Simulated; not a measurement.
# P2Ag2K4, a composed functional: a self-consistent calculation at fixed positions

Program: an electronic-structure code (development build), plane waves with its own PAW datasets. The cell is disordered. It was generated, and needn't be a real material.

## Input

Lengths are in Å, energies in eV and positions fractional. Keys for the starting density, mixing and convergence are left out.

```yaml
crystal:
  lattice:
    - [6.030031, 0.146573, 0.186337]
    - [-0.877454, 6.402655, -0.283776]
    - [0.561411, 0.419204, 6.305424]
  atoms:
    - { symbol: P, position: [0.192215, 0.434331, 0.275726] }
    - { symbol: P, position: [0.501763, 0.244072, 0.328125] }
    - { symbol: Ag, position: [0.233449, 0.787734, 0.056688] }
    - { symbol: Ag, position: [0.968153, 0.499253, 0.646966] }
    - { symbol: K, position: [0.086032, 0.985146, 0.521823] }
    - { symbol: K, position: [0.454509, 0.318343, 0.798962] }
    - { symbol: K, position: [0.569922, 0.722191, 0.402789] }
    - { symbol: K, position: [0.900589, 0.14096, 0.041485] }
kpoints:
  mp_grid: { grid: [3, 3, 3], shift: [0.0, 0.5, 0.0] }
magnetization:
  spin_polarized: false
scf:
  occupations: { method: fermi_dirac }
  lower_state_search: "off"
hamiltonian:
  pseudopotentials: { kind: paw }
  xc: { exchange: { slater: 0.28, rpw86: 0.72 }, correlation: pbe }
basis:
  ecutwfc: 420
```

## Result

- Free energy: -22780.4897 eV per cell, -2847.5612 eV per atom (its zero depends on the PAW datasets)
- Energy extrapolated to zero smearing: -22780.4369 eV per cell
- Valence electrons: 84
- k-points at the start of the run: 14
- Spin: not polarised

Electrons near each atom are the smooth valence density's integral over a sphere (radii in Å: P 1.39, Ag 1.40, K 1.40). The spheres may overlap, only waves up to 11 Å⁻¹ are summed, and the values aren't ionic charges.

| Atom | Electrons |
|---|---|
| P 1 | 4.35 |
| P 2 | 4.32 |
| Ag 3 | 17.95 |
| Ag 4 | 17.97 |
| K 5 | 7.89 |
| K 6 | 7.88 |
| K 7 | 7.88 |
| K 8 | 7.90 |

Long-wave Fourier components of the smooth valence density, as the integral over the cell of the density times exp(-iG·r), in electrons:

| h k l | d, Å | Re | Im |
|---|---|---|---|
| 0 1 0 | 6.426 | -9.01 | 6.23 |
| 0 0 1 | 6.296 | -0.84 | 1.98 |
| 1 0 0 | 5.951 | 14.3 | -15.7 |
| 1 -1 0 | 4.640 | -16.6 | -5.55 |
| 1 0 1 | 4.617 | -9.88 | -1.45 |
| 0 1 1 | 4.551 | 20.2 | -9.74 |
| 0 1 -1 | 4.445 | 1.84 | 16.5 |
| 1 1 0 | 4.136 | 9.06 | -4.32 |
| 1 0 -1 | 4.082 | 1.98 | -21.3 |
| 1 -1 1 | 3.884 | -0.24 | -2.30 |
| 1 1 1 | 3.628 | 20.4 | -7.44 |
| 1 -1 -1 | 3.603 | -19.6 | 5.90 |
| 1 1 -1 | 3.308 | 25.8 | 18.5 |
| 0 2 0 | 3.213 | -3.58 | 5.52 |

This state isn't known to be the ground state.
